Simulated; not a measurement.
# Ni2O2Cl2, ωPBEh: a self-consistent calculation at fixed positions

Program: an electronic-structure code (development build), plane waves with its own PAW datasets. The cell is a known structure type with other elements put in, at an estimated volume. It was generated, and needn't be a real material.

## Input

Lengths are in Å, energies in eV and positions fractional. Keys for the starting density, mixing and convergence are left out.

```yaml
crystal:
  lattice:
    - [3.698102, 0.0, 0.0]
    - [0.0, 3.254329, 0.0]
    - [0.0, 0.0, 7.544127]
  atoms:
    - { symbol: Ni, position: [0.0, 0.5, 0.097], spin: 2.0 }
    - { symbol: Ni, position: [0.5, 0.0, 0.903], spin: 2.0 }
    - { symbol: O, position: [0.0, 0.0, 0.917] }
    - { symbol: O, position: [0.5, 0.5, 0.083] }
    - { symbol: Cl, position: [0.0, 0.0, 0.305] }
    - { symbol: Cl, position: [0.5, 0.5, 0.695] }
kpoints:
  mp_grid: { grid: [5, 6, 3], shift: [0, 0, 0] }
magnetization:
  spin_polarized: true
scf:
  occupations: { method: fermi_dirac }
hamiltonian:
  pseudopotentials: { kind: paw }
  xc: wpbeh
basis:
  ecutwfc: 420
```

## Result

- Free energy: -14972.2309 eV per cell, -2495.3718 eV per atom (its zero depends on the PAW datasets)
- Energy extrapolated to zero smearing: -14972.2080 eV per cell
- Valence electrons: 62
- k-points at the start of the run: 24
- Spin: collinear
- Total spin moment of the cell: about 2.0 μB

Electrons near each atom are the smooth valence density's integral over a sphere (radii in Å: Ni 1.38, O 0.95, Cl 1.28). The spheres may overlap, only waves up to 11 Å⁻¹ are summed, and the values aren't ionic charges. The spin moments are the program's own, from other spheres that don't overlap.

| Atom | Electrons | Spin moment, μB |
|---|---|---|
| Ni 1 | 18.18 | 1.08 |
| Ni 2 | 18.18 | 1.08 |
| O 3 | 5.71 | -0.09 |
| O 4 | 5.71 | -0.09 |
| Cl 5 | 6.23 | -0.02 |
| Cl 6 | 6.23 | -0.02 |

Long-wave Fourier components of the smooth valence density, as its integral over the cell times exp(-iG·r), in electrons:

| h k l | d, Å | Re | Im |
|---|---|---|---|
| 0 0 1 | 7.544 | 33.5 | 0.00 |
| 0 0 2 | 3.772 | 8.05 | 0.00 |
| 1 0 1 | 3.321 | 0.00 | -18.7 |
| 1 0 -1 | 3.321 | 0.00 | 18.7 |
| 0 1 1 | 2.988 | 0.00 | 13.1 |
| 0 1 -1 | 2.988 | 0.00 | -13.1 |
| 1 0 2 | 2.641 | 0.00 | -13.2 |
| 1 0 -2 | 2.641 | 0.00 | 13.2 |
| 0 0 3 | 2.515 | -1.82 | 0.00 |
| 0 1 2 | 2.464 | 0.00 | 32.4 |
| 0 1 -2 | 2.464 | 0.00 | -32.4 |
| 1 1 0 | 2.443 | -11.6 | 0.00 |
| 1 -1 0 | 2.443 | -11.6 | 0.00 |
| 1 1 1 | 2.324 | -14.3 | 0.00 |

This state isn't known to be the ground state.
